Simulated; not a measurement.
# KTe3Ni, a composed functional: a self-consistent calculation at fixed positions

Program: an electronic-structure code (development build), plane waves with its own PAW datasets. The cell is a known structure type with other elements put in, then strained and with its atoms displaced. It was generated, and needn't be a real material.

## Input

Lengths are in Å, energies in eV and positions fractional. Keys for the starting density, mixing and convergence are left out.

```yaml
crystal:
  lattice:
    - [5.03291, 0.004896, -0.00367]
    - [0.004896, 5.054773, -0.016142]
    - [-0.00367, -0.016142, 5.060597]
  atoms:
    - { symbol: K, position: [0.019322, 0.983797, 0.978253] }
    - { symbol: Te, position: [0.983021, 0.503916, 0.46251] }
    - { symbol: Te, position: [0.504628, 0.043947, 0.490931] }
    - { symbol: Te, position: [0.545406, 0.495609, 0.016544] }
    - { symbol: Ni, position: [0.505439, 0.524249, 0.481428] }
kpoints:
  mp_grid: { grid: [2, 2, 2], shift: [0, 0, 0] }
magnetization:
  spin_polarized: false
scf:
  occupations: { method: fermi_dirac }
hamiltonian:
  pseudopotentials: { kind: paw }
  xc:
    exchange: hjs_pbesol
    correlation: pbesol
    exx: { coeff: 0.224, omega: 0.152 }
basis:
  ecutwfc: 420
```

## Result

The hybrid ran on the mesh above. Its free energy and density were then corrected to a 4×4×4 mesh, by adding the change that a PBEsol run showed between the two meshes.

- Free energy: -28108.7651 eV per cell, -5621.7530 eV per atom (its zero depends on the PAW datasets)
- Valence electrons: 75
- k-points at the start of the run: 8
- Spin: not polarised

Electrons near each atom are the smooth valence density's integral over a sphere (radii in Å: K 1.40, Te 1.40, Ni 1.38). The spheres may overlap, only waves up to 11 Å⁻¹ are summed, and the values aren't ionic charges.

| Atom | Electrons |
|---|---|
| K 1 | 7.86 |
| Te 2 | 14.12 |
| Te 3 | 14.09 |
| Te 4 | 14.12 |
| Ni 5 | 18.10 |

Long-wave Fourier components of the smooth valence density, as its integral over the cell times exp(-iG·r), in electrons:

| h k l | d, Å | Re | Im |
|---|---|---|---|
| 0 0 1 | 5.061 | -21.7 | -6.01 |
| 0 1 0 | 5.055 | -22.4 | -0.40 |
| 1 0 0 | 5.033 | -21.6 | 5.08 |
| 0 1 -1 | 3.588 | 9.48 | -4.79 |
| 1 0 -1 | 3.571 | 9.57 | -1.29 |
| 1 1 0 | 3.570 | 9.62 | -3.23 |
| 1 0 1 | 3.566 | 11.0 | 2.08 |
| 0 1 1 | 3.565 | 9.56 | 6.26 |
| 1 -1 0 | 3.563 | 9.33 | -6.88 |
| 1 1 -1 | 2.925 | 18.6 | -2.73 |
| 1 -1 1 | 2.918 | 17.3 | -1.26 |
| 1 1 1 | 2.909 | 17.3 | -1.13 |
| 1 -1 -1 | 2.909 | 17.9 | -2.79 |
| 0 0 2 | 2.530 | 38.9 | 6.93 |

This state isn't known to be the ground state.
